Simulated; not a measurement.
# ZrIr, PBE: a self-consistent calculation at fixed positions

Program: an electronic-structure code (development build), plane waves with its own PAW datasets. The cell is a known structure type with other elements put in, at an estimated volume. It was generated, and needn't be a real material.

## Input

Lengths are in Å, energies in eV and positions fractional. Keys for the starting density, mixing and convergence are left out.

```yaml
crystal:
  lattice:
    - [3.377211, 0.0, 0.0]
    - [0.0, 3.377211, 0.0]
    - [0.0, 0.0, 3.377211]
  atoms:
    - { symbol: Zr, position: [0.5, 0.5, 0.5] }
    - { symbol: Ir, position: [0.0, 0.0, 0.0] }
kpoints:
  mp_grid: { grid: [5, 5, 5], shift: [0.5, 0.5, 0.5] }
magnetization:
  spin_polarized: false
scf:
  occupations: { method: gaussian, width: 0.0238 }
  lower_state_search: "off"
hamiltonian:
  pseudopotentials: { kind: paw }
  xc: pbe
basis:
  ecutwfc: 420
```

## Result

- Free energy: -16120.6411 eV per cell, -8060.3205 eV per atom (its zero depends on the PAW datasets)
- Energy extrapolated to zero smearing: -16120.6402 eV per cell
- Valence electrons: 29
- k-points at the start of the run: 10
- Spin: not polarised

Electrons near each atom are the smooth valence density's integral over a sphere (radii in Å: Zr 1.40, Ir 1.40). The spheres may overlap, only waves up to 11 Å⁻¹ are summed, and the values aren't ionic charges.

| Atom | Electrons |
|---|---|
| Zr 1 | 9.98 |
| Ir 2 | 15.91 |

Long-wave Fourier components of the smooth valence density, as its integral over the cell times exp(-iG·r), in electrons:

| h k l | d, Å | Re | Im |
|---|---|---|---|
| 0 0 1 | 3.377 | 4.42 | 0.00 |
| 0 1 0 | 3.377 | 4.42 | 0.00 |
| 1 0 0 | 3.377 | 4.42 | 0.00 |
| 0 1 1 | 2.388 | 11.8 | 0.00 |
| 0 1 -1 | 2.388 | 11.8 | 0.00 |
| 1 0 1 | 2.388 | 11.8 | 0.00 |
| 1 0 -1 | 2.388 | 11.8 | 0.00 |
| 1 1 0 | 2.388 | 11.8 | 0.00 |
| 1 -1 0 | 2.388 | 11.8 | 0.00 |
| 1 1 1 | 1.950 | 2.33 | 0.00 |
| 1 1 -1 | 1.950 | 2.33 | 0.00 |
| 1 -1 1 | 1.950 | 2.33 | 0.00 |
| 1 -1 -1 | 1.950 | 2.33 | 0.00 |
| 0 0 2 | 1.689 | 6.05 | 0.00 |

This state isn't known to be the ground state.
